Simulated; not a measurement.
# I2La2, r2SCAN with spin-orbit coupling: a self-consistent calculation at fixed positions

Program: an electronic-structure code (development build), plane waves with its own PAW datasets. The cell matches entry 4343902 of the Crystallography Open Database, at 0.991 times its volume per atom.

## Input

Lengths are in Å, energies in eV and positions fractional. Keys for the starting density, mixing and convergence are left out.

```yaml
crystal:
  lattice:
    - [3.917107, 0.0, 0.0]
    - [-1.958554, 3.392317, 0.0]
    - [0.0, 0.0, 9.682109]
  atoms:
    - { symbol: I, position: [0.3333, 0.6667, 0.25] }
    - { symbol: I, position: [0.6666, 0.3333, 0.75] }
    - { symbol: La, position: [0.0, 0.0, 0.0] }
    - { symbol: La, position: [0.0, 0.0, 0.5] }
kpoints:
  mp_grid: { grid: [5, 5, 2], shift: [0.0, 0.0, 0.0] }
magnetization:
  noncollinear: true
  spin_orbit: true
scf:
  occupations: { method: fermi_dirac }
hamiltonian:
  pseudopotentials: { kind: paw_fr }
  xc: r2scan
basis:
  ecutwfc: 500
```

## Result

- Free energy: -27538.2936 eV per cell, -6884.5734 eV per atom (its zero depends on the PAW datasets)
- Energy extrapolated to zero smearing: -27538.2484 eV per cell
- Valence electrons: 56
- k-points at the start of the run: 18
- Spin: spinor wavefunctions, with every site's spin moment under 0.01 μB

Electrons near each atom are the smooth valence density's integral over a sphere (radii in Å: I 1.40, La 1.40). The spheres may overlap, only waves up to 11 Å⁻¹ are summed, and the values aren't ionic charges.

| Atom | Electrons |
|---|---|
| I 1 | 15.21 |
| I 2 | 15.21 |
| La 3 | 8.25 |
| La 4 | 8.25 |

Long-wave Fourier components of the smooth valence density, as its integral over the cell times exp(-iG·r), in electrons:

| h k l | d, Å | Re | Im |
|---|---|---|---|
| 0 0 2 | 4.841 | -12.8 | 0.00 |
| 0 1 0 | 3.392 | -1.68 | 0.00 |
| 1 0 0 | 3.392 | -1.69 | 0.00 |
| 1 -1 0 | 3.392 | -1.69 | 0.00 |
| 0 1 1 | 3.201 | 18.4 | 0.00 |
| 0 1 -1 | 3.201 | -18.4 | 0.00 |
| 1 0 1 | 3.201 | -18.4 | -0.01 |
| 1 0 -1 | 3.201 | 18.4 | 0.01 |
| 1 -1 1 | 3.201 | 18.4 | 0.01 |
| 1 -1 -1 | 3.201 | -18.4 | -0.01 |
| 0 1 2 | 2.778 | 16.2 | 0.00 |
| 0 1 -2 | 2.778 | 16.2 | 0.00 |
| 1 0 2 | 2.778 | 16.2 | 0.00 |
| 1 0 -2 | 2.778 | 16.2 | 0.00 |

This state isn't known to be the ground state.
